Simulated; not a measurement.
# SmH2, r2SCAN +U: a self-consistent calculation at fixed positions

Program: an electronic-structure code (development build), plane waves with its own PAW datasets. The cell is strained, with displaced atoms. It was generated, and needn't be a real material.

## Input

Lengths are in Å, energies in eV and positions fractional. Keys for the starting density, mixing and convergence are left out.

```yaml
crystal:
  lattice:
    - [-0.116234, 2.807014, 2.756583]
    - [2.618335, -0.026419, 2.666768]
    - [2.713274, 2.812137, -0.121358]
  atoms:
    - { symbol: Sm, position: [0.998521, 0.001982, 0.019394] }
    - { symbol: H, position: [0.246483, 0.258311, 0.263534] }
    - { symbol: H, position: [0.703618, 0.758304, 0.803992] }
kpoints:
  mp_grid: { grid: [6, 6, 6], shift: [0.0, 0.5, 0.0] }
magnetization:
  spin_polarized: false
scf:
  occupations: { method: fermi_dirac }
hamiltonian:
  pseudopotentials: { kind: paw }
  xc: r2scan
  hubbard:
    projectors: all-electron-ortho-atomic
    sites: [{ species: Sm, l: f, u_eff: 2.64 }]
basis:
  ecutwfc: 500
```

## Result

- Free energy: -8286.4901 eV per cell, -2762.1634 eV per atom (its zero depends on the PAW datasets)
- Energy extrapolated to zero smearing: -8286.4387 eV per cell
- Valence electrons: 18
- k-points at the start of the run: 108
- Spin: not polarised

Electrons near each atom are the smooth valence density's integral over a sphere (radii in Å: Sm 1.40, H 0.66). The spheres may overlap, only waves up to 11 Å⁻¹ are summed, and the values aren't ionic charges.

| Atom | Electrons |
|---|---|
| Sm 1 | 13.72 |
| H 2 | 0.68 |
| H 3 | 0.69 |

Eigenvalues of the Hubbard occupation matrices (for one spin):

- Sm 1 4f: 0.00 0.00 0.00 0.02 0.94 0.95 0.95

Long-wave Fourier components of the smooth valence density, as the integral over the cell of the density times exp(-iG·r), in electrons:

| h k l | d, Å | Re | Im |
|---|---|---|---|
| 0 0 1 | 3.287 | 9.67 | -1.21 |
| 1 0 0 | 3.279 | 9.27 | 0.06 |
| 0 1 0 | 3.135 | 9.15 | -0.12 |
| 1 1 1 | 3.096 | 8.99 | -1.13 |
| 1 0 1 | 2.823 | 6.63 | -0.84 |
| 1 1 0 | 2.766 | 6.56 | -0.19 |
| 0 1 1 | 2.718 | 6.42 | -0.66 |
| 1 0 -1 | 2.018 | 6.17 | 1.05 |
| 0 1 -1 | 1.987 | 6.10 | 0.72 |
| 1 -1 0 | 1.966 | 6.00 | 0.31 |
| 2 1 1 | 1.964 | 5.97 | -0.53 |
| 1 1 2 | 1.950 | 5.73 | -1.51 |
| 1 2 1 | 1.868 | 5.40 | -0.77 |
| 1 1 -1 | 1.709 | 3.56 | 0.39 |

This state isn't known to be the ground state. Spin polarisation was switched off, and a magnetic state may lie much lower.
